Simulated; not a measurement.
# BeAl8Zn4, r2SCAN: a self-consistent calculation at fixed positions

Program: an electronic-structure code (development build), plane waves with its own PAW datasets. The cell is a known structure type with other elements put in, then strained and with its atoms displaced. It was generated, and needn't be a real material.

## Input

Lengths are in Å, energies in eV and positions fractional. Keys for the starting density, mixing and convergence are left out.

```yaml
crystal:
  lattice:
    - [0.152984, -0.035409, 4.78859]
    - [4.277914, -4.446644, 2.557242]
    - [4.160609, 4.482323, -2.292601]
  atoms:
    - { symbol: Be, position: [0.988828, 0.017009, 0.990003] }
    - { symbol: Al, position: [0.542235, 0.770878, 0.790273] }
    - { symbol: Al, position: [0.257546, 0.191786, 0.785168] }
    - { symbol: Al, position: [0.49394, 0.21179, 0.224057] }
    - { symbol: Al, position: [0.704336, 0.738603, 0.140444] }
    - { symbol: Al, position: [0.992243, 0.346035, 0.31124] }
    - { symbol: Al, position: [0.267411, 0.712968, 0.369556] }
    - { symbol: Al, position: [0.957592, 0.632836, 0.662492] }
    - { symbol: Al, position: [0.730392, 0.307259, 0.670294] }
    - { symbol: Zn, position: [0.489122, 0.024243, 0.521638] }
    - { symbol: Zn, position: [0.578117, 0.493135, 0.029287] }
    - { symbol: Zn, position: [0.016531, 0.008062, 0.470968] }
    - { symbol: Zn, position: [0.982404, 0.503198, 0.981747] }
kpoints:
  mp_grid: { grid: [4, 3, 3], shift: [0.0, 0.0, 0.0] }
magnetization:
  spin_polarized: false
scf:
  occupations: { method: fermi_dirac }
  lower_state_search: "off"
hamiltonian:
  pseudopotentials: { kind: paw }
  xc: r2scan
basis:
  ecutwfc: 500
```

## Result

- Free energy: -17705.2991 eV per cell, -1361.9461 eV per atom (its zero depends on the PAW datasets)
- Energy extrapolated to zero smearing: -17705.2274 eV per cell
- Valence electrons: 74
- k-points at the start of the run: 19
- Spin: not polarised

Electrons near each atom are the smooth valence density's integral over a sphere (radii in Å: Be 1.31, Al 1.40, Zn 1.40). The spheres may overlap, only waves up to 11 Å⁻¹ are summed, and the values aren't ionic charges.

| Atom | Electrons |
|---|---|
| Be 1 | 1.37 |
| Al 2 | 2.86 |
| Al 3 | 2.71 |
| Al 4 | 2.39 |
| Al 5 | 3.35 |
| Al 6 | 2.56 |
| Al 7 | 2.54 |
| Al 8 | 2.36 |
| Al 9 | 2.56 |
| Zn 10 | 12.00 |
| Zn 11 | 12.30 |
| Zn 12 | 12.23 |
| Zn 13 | 12.58 |

Long-wave Fourier components of the smooth valence density, as its integral over the cell times exp(-iG·r), in electrons:

| h k l | d, Å | Re | Im |
|---|---|---|---|
| 0 0 1 | 6.144 | -0.14 | -0.59 |
| 0 1 0 | 6.089 | -1.09 | -2.50 |
| 0 1 -1 | 4.446 | -36.8 | 1.57 |
| 1 1 0 | 4.276 | -2.76 | -7.51 |
| 1 1 -1 | 4.237 | -2.05 | 1.47 |
| 0 1 1 | 4.213 | -36.5 | 2.47 |
| 1 0 0 | 4.186 | 1.40 | 4.83 |
| 1 0 -1 | 4.050 | 0.40 | 8.21 |
| 1 2 -1 | 3.095 | 0.34 | 3.87 |
| 0 0 2 | 3.072 | 30.4 | -0.61 |
| 1 0 1 | 3.069 | 1.12 | 6.53 |
| 1 2 0 | 3.068 | 1.58 | 4.11 |
| 1 1 1 | 3.062 | -1.43 | -9.44 |
| 0 2 0 | 3.045 | 30.9 | -3.73 |

This state isn't known to be the ground state.
